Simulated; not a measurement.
# SnCoPd, PBE: a self-consistent calculation at fixed positions

Program: an electronic-structure code (development build), plane waves with its own PAW datasets. The cell is a known structure type with other elements put in, then strained and with its atoms displaced. It was generated, and needn't be a real material.

## Input

Lengths are in Å, energies in eV and positions fractional. Keys for the starting density, mixing and convergence are left out.

```yaml
crystal:
  lattice:
    - [0.054891, 2.996251, 3.040842]
    - [2.946322, 0.056212, 3.039521]
    - [2.861252, 2.909859, 0.141282]
  atoms:
    - { symbol: Sn, position: [0.558553, 0.361789, 0.539273] }
    - { symbol: Co, position: [0.021617, 0.984305, 0.017921] }
    - { symbol: Pd, position: [0.213538, 0.240601, 0.279434] }
kpoints:
  mp_grid: { grid: [5, 5, 6], shift: [0.0, 0.5, 0.0] }
magnetization:
  spin_polarized: false
scf:
  occupations: { method: fermi_dirac, width: 0.0119 }
  lower_state_search: "off"
hamiltonian:
  pseudopotentials: { kind: paw }
  xc: pbe
basis:
  ecutwfc: 420
```

## Result

- Free energy: -18121.4437 eV per cell, -6040.4812 eV per atom (its zero depends on the PAW datasets)
- Energy extrapolated to zero smearing: -18121.4426 eV per cell
- Valence electrons: 49
- k-points at the start of the run: 76
- Spin: not polarised

Electrons near each atom are the smooth valence density's integral over a sphere (radii in Å: Sn 1.40, Co 1.39, Pd 1.40). The spheres may overlap, only waves up to 11 Å⁻¹ are summed, and the values aren't ionic charges.

| Atom | Electrons |
|---|---|
| Sn 1 | 12.73 |
| Co 2 | 16.73 |
| Pd 3 | 17.92 |

Long-wave Fourier components of the smooth valence density, as its integral over the cell times exp(-iG·r), in electrons:

| h k l | d, Å | Re | Im |
|---|---|---|---|
| 1 1 1 | 3.470 | 3.18 | 8.49 |
| 0 1 0 | 3.385 | 8.23 | -18.2 |
| 1 0 0 | 3.385 | 7.79 | -10.9 |
| 0 0 1 | 3.255 | 2.35 | -11.5 |
| 1 1 0 | 2.964 | 8.52 | 0.08 |
| 1 0 1 | 2.922 | 7.15 | -8.18 |
| 0 1 1 | 2.874 | 7.51 | 5.78 |
| 2 1 1 | 2.134 | 22.9 | -0.84 |
| 1 2 1 | 2.115 | 20.4 | 5.84 |
| 1 -1 0 | 2.062 | 18.9 | -6.10 |
| 1 1 2 | 2.037 | 22.3 | -3.11 |
| 0 1 -1 | 2.032 | 19.2 | 8.67 |
| 1 0 -1 | 2.015 | 21.6 | 2.14 |
| 2 2 1 | 1.828 | 7.79 | -10.7 |

This state isn't known to be the ground state.
